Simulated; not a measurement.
# S4Fe3, RPBE: a self-consistent calculation at fixed positions

Program: an electronic-structure code (development build), plane waves with its own PAW datasets. The cell is a known structure type with other elements put in, then strained and with its atoms displaced. It was generated, and needn't be a real material.

## Input

Lengths are in Å, energies in eV and positions fractional. Keys for the starting density, mixing and convergence are left out.

```yaml
crystal:
  lattice:
    - [0.001214, 3.46859, -0.014737]
    - [2.897746, -1.756755, 5.598011]
    - [6.067559, 0.002129, 0.042295]
  atoms:
    - { symbol: S, position: [0.364539, 0.773243, 0.952579] }
    - { symbol: S, position: [0.603236, 0.219002, 0.042326] }
    - { symbol: Fe, position: [0.221234, 0.483461, 0.792609], spin: 4.0 }
    - { symbol: Fe, position: [0.734049, 0.503639, 0.20557], spin: 4.0 }
    - { symbol: S, position: [0.871421, 0.733583, 0.468156] }
    - { symbol: S, position: [0.146351, 0.281205, 0.515321] }
    - { symbol: Fe, position: [0.495064, 5.4e-05, 0.495788], spin: 4.0 }
kpoints:
  mp_grid: { grid: [5, 3, 4], shift: [0.0, 0.5, 0.5] }
magnetization:
  spin_polarized: true
scf:
  occupations: { method: fermi_dirac }
hamiltonian:
  pseudopotentials: { kind: paw }
  xc: rpbe
total_charge: -2
basis:
  ecutwfc: 420
```

## Result

- Free energy: -17059.6098 eV per cell, -2437.0871 eV per atom (its zero depends on the PAW datasets)
- Energy extrapolated to zero smearing: -17059.5042 eV per cell
- Valence electrons: 74
- k-points at the start of the run: 30
- Spin: collinear
- Total spin moment of the cell: about 2.7 μB

Electrons near each atom are the smooth valence density's integral over a sphere (radii in Å: S 1.32, Fe 1.40). The spheres may overlap, only waves up to 11 Å⁻¹ are summed, and the values aren't ionic charges. The spin moments are the program's own, from other spheres that don't overlap.

| Atom | Electrons | Spin moment, μB |
|---|---|---|
| S 1 | 5.54 | 0.06 |
| S 2 | 5.56 | 0.06 |
| Fe 3 | 15.69 | 2.62 |
| Fe 4 | 15.73 | 2.58 |
| S 5 | 5.52 | 0.00 |
| S 6 | 5.55 | 0.01 |
| Fe 7 | 15.63 | -2.75 |

Long-wave Fourier components of the smooth valence density, as its integral over the cell times exp(-iG·r), in electrons:

| h k l | d, Å | Re | Im |
|---|---|---|---|
| 0 1 0 | 5.570 | -14.0 | -1.05 |
| 0 0 1 | 5.367 | -6.72 | -0.67 |
| 0 1 1 | 5.290 | -18.3 | -0.67 |
| 1 -1 0 | 3.320 | -12.3 | -0.75 |
| 1 0 0 | 3.304 | -11.5 | -0.91 |
| 0 1 -1 | 3.192 | -17.0 | 0.06 |
| 0 2 1 | 3.143 | -8.82 | -0.59 |
| 0 1 2 | 3.033 | 27.4 | 1.41 |
| 1 0 1 | 3.012 | 27.9 | 3.62 |
| 1 -1 -1 | 3.010 | 27.5 | 2.14 |
| 0 2 0 | 2.785 | 23.8 | 1.96 |
| 0 0 2 | 2.684 | 0.08 | 0.90 |
| 1 -1 1 | 2.667 | -16.7 | -2.02 |
| 1 0 -1 | 2.650 | -16.2 | -2.65 |

This state isn't known to be the ground state.
